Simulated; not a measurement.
# Sn4Co4Er4, PBE: a self-consistent calculation at fixed positions

Program: an electronic-structure code (development build), plane waves with its own PAW datasets. The cell is strained, with displaced atoms. It was generated, and needn't be a real material.

## Input

Lengths are in Å, energies in eV and positions fractional. Keys for the starting density, mixing and convergence are left out.

```yaml
crystal:
  lattice:
    - [7.30358, -0.006277, 0.035917]
    - [-0.003974, 4.571132, 0.036863]
    - [0.037657, 0.06105, 7.579549]
  atoms:
    - { symbol: Sn, position: [0.759326, 0.243687, 0.627223] }
    - { symbol: Sn, position: [0.745764, 0.730514, 0.12741] }
    - { symbol: Sn, position: [0.254304, 0.232241, 0.871079] }
    - { symbol: Sn, position: [0.249341, 0.713626, 0.388617] }
    - { symbol: Co, position: [0.157565, 0.224716, 0.54995] }
    - { symbol: Co, position: [0.354213, 0.782351, 0.063196] }
    - { symbol: Co, position: [0.683967, 0.251718, 0.950796] }
    - { symbol: Co, position: [0.832382, 0.729636, 0.438339] }
    - { symbol: Er, position: [0.048472, 0.270526, 0.215433] }
    - { symbol: Er, position: [0.453833, 0.795159, 0.66277] }
    - { symbol: Er, position: [0.524586, 0.291569, 0.273575] }
    - { symbol: Er, position: [0.001974, 0.746438, 0.78482] }
kpoints:
  mp_grid: { grid: [3, 4, 3], shift: [0.0, 0.0, 0.5] }
magnetization:
  spin_polarized: false
scf:
  occupations: { method: fermi_dirac }
  lower_state_search: "off"
hamiltonian:
  pseudopotentials: { kind: paw }
  xc: pbe
basis:
  ecutwfc: 420
```

## Result

- Free energy: -92947.1362 eV per cell, -7745.5947 eV per atom (its zero depends on the PAW datasets)
- Energy extrapolated to zero smearing: -92945.9400 eV per cell
- Valence electrons: 212
- k-points at the start of the run: 19
- Spin: not polarised

Electrons near each atom are the smooth valence density's integral over a sphere (radii in Å: Sn 1.40, Co 1.39, Er 1.40). The spheres may overlap, only waves up to 11 Å⁻¹ are summed, and the values aren't ionic charges.

| Atom | Electrons |
|---|---|
| Sn 1 | 12.42 |
| Sn 2 | 12.47 |
| Sn 3 | 12.47 |
| Sn 4 | 12.61 |
| Co 5 | 16.60 |
| Co 6 | 16.43 |
| Co 7 | 16.46 |
| Co 8 | 16.49 |
| Er 9 | 20.07 |
| Er 10 | 20.13 |
| Er 11 | 20.12 |
| Er 12 | 20.03 |

Long-wave Fourier components of the smooth valence density, as its integral over the cell times exp(-iG·r), in electrons:

| h k l | d, Å | Re | Im |
|---|---|---|---|
| 0 0 1 | 7.579 | -5.80 | -4.21 |
| 1 0 0 | 7.303 | 0.77 | -6.51 |
| 1 0 1 | 5.285 | -7.25 | 9.77 |
| 1 0 -1 | 5.233 | -13.5 | -1.75 |
| 0 1 0 | 4.571 | -1.18 | -0.49 |
| 0 1 1 | 3.942 | -14.6 | 6.98 |
| 0 1 -1 | 3.886 | 16.6 | -20.5 |
| 1 -1 0 | 3.878 | -6.23 | -4.36 |
| 1 1 0 | 3.871 | -1.72 | -9.43 |
| 0 0 2 | 3.789 | -10.3 | -10.3 |
| 2 0 0 | 3.652 | -4.81 | -2.36 |
| 1 1 1 | 3.474 | 11.4 | 5.85 |
| 1 -1 -1 | 3.464 | -18.1 | 6.37 |
| 1 -1 1 | 3.440 | -10.3 | -18.2 |

This state isn't known to be the ground state.
